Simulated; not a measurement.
# F6Na2Ni2, r2SCAN: a self-consistent calculation at fixed positions

Program: an electronic-structure code (development build), plane waves with its own PAW datasets. The cell is a slab in vacuum. It was generated, and needn't be a real material.

## Input

Lengths are in Å, energies in eV and positions fractional. Keys for the starting density, mixing and convergence are left out.

```yaml
crystal:
  lattice:
    - [7.664717, 0.0, 0.0]
    - [-0.212263, -5.087134, 0.0]
    - [0.0, 0.0, 19.23889925]
  atoms:
    - { symbol: F, position: [0.763209, 0.215655, 0.4873255] }
    - { symbol: F, position: [0.281674, 0.926461, 0.51365321] }
    - { symbol: F, position: [0.938919, 0.777808, 0.44673347] }
    - { symbol: F, position: [0.436389, 0.37388, 0.55818678] }
    - { symbol: F, position: [0.068633, 0.38829, 0.54829995] }
    - { symbol: F, position: [0.527636, 0.764093, 0.44181322] }
    - { symbol: Na, position: [0.727189, 0.647415, 0.54540388] }
    - { symbol: Na, position: [0.233021, 0.512024, 0.45369125] }
    - { symbol: Ni, position: [0.990287, 0.047195, 0.4948174], spin: 2.0 }
    - { symbol: Ni, position: [0.480686, 0.061184, 0.51483222], spin: -2.0 }
kpoints:
  mp_grid: { grid: [3, 4, 1], shift: [0.5, 0.0, 0.0] }
magnetization:
  spin_polarized: true
scf:
  occupations: { method: fermi_dirac }
hamiltonian:
  pseudopotentials: { kind: paw }
  xc: r2scan
efield:
  axis: 3
  dipole_correction: true
  amplitude: -0.024
basis:
  ecutwfc: 500
```

## Result

- Free energy: -19527.3124 eV per cell, -1952.7312 eV per atom (its zero depends on the PAW datasets)
- Energy extrapolated to zero smearing: -19527.3115 eV per cell
- Valence electrons: 96
- k-points at the start of the run: 7
- Spin: collinear
- Total spin moment of the cell: about 0.0 μB

Electrons near each atom are the smooth valence density's integral over a sphere (radii in Å: F 0.96, Na 1.40, Ni 1.38). The spheres may overlap, only waves up to 11 Å⁻¹ are summed, and the values aren't ionic charges. The spin moments are the program's own, from other spheres that don't overlap.

| Atom | Electrons | Spin moment, μB |
|---|---|---|
| F 1 | 6.69 | 0.06 |
| F 2 | 6.85 | -0.05 |
| F 3 | 6.78 | 0.12 |
| F 4 | 6.71 | -0.10 |
| F 5 | 6.67 | 0.06 |
| F 6 | 6.66 | -0.08 |
| Na 7 | 8.13 | 0.00 |
| Na 8 | 8.18 | 0.00 |
| Ni 9 | 17.76 | 1.54 |
| Ni 10 | 18.15 | -1.52 |

Long-wave Fourier components of the smooth valence density, as the integral over the cell of the density times exp(-iG·r), in electrons:

| h k l | d, Å | Re | Im |
|---|---|---|---|
| 0 0 1 | 19.239 | -92.8 | 0.84 |
| 0 0 2 | 9.619 | 83.6 | -1.71 |
| 1 0 0 | 7.658 | -1.58 | -2.72 |
| 1 0 1 | 7.115 | 1.33 | -0.22 |
| 1 0 -1 | 7.115 | 1.16 | 5.38 |
| 0 0 3 | 6.413 | -69.9 | 2.61 |
| 1 0 2 | 5.991 | -0.43 | 3.20 |
| 1 0 -2 | 5.991 | -0.25 | -7.61 |
| 0 1 0 | 5.087 | 16.6 | -3.17 |
| 0 1 1 | 4.918 | -11.7 | 2.00 |
| 0 1 -1 | 4.918 | -23.0 | 5.33 |
| 1 0 3 | 4.917 | -0.95 | -6.00 |
| 1 0 -3 | 4.917 | -0.90 | 9.30 |
| 0 0 4 | 4.810 | 53.8 | -3.52 |

This state isn't known to be the ground state.
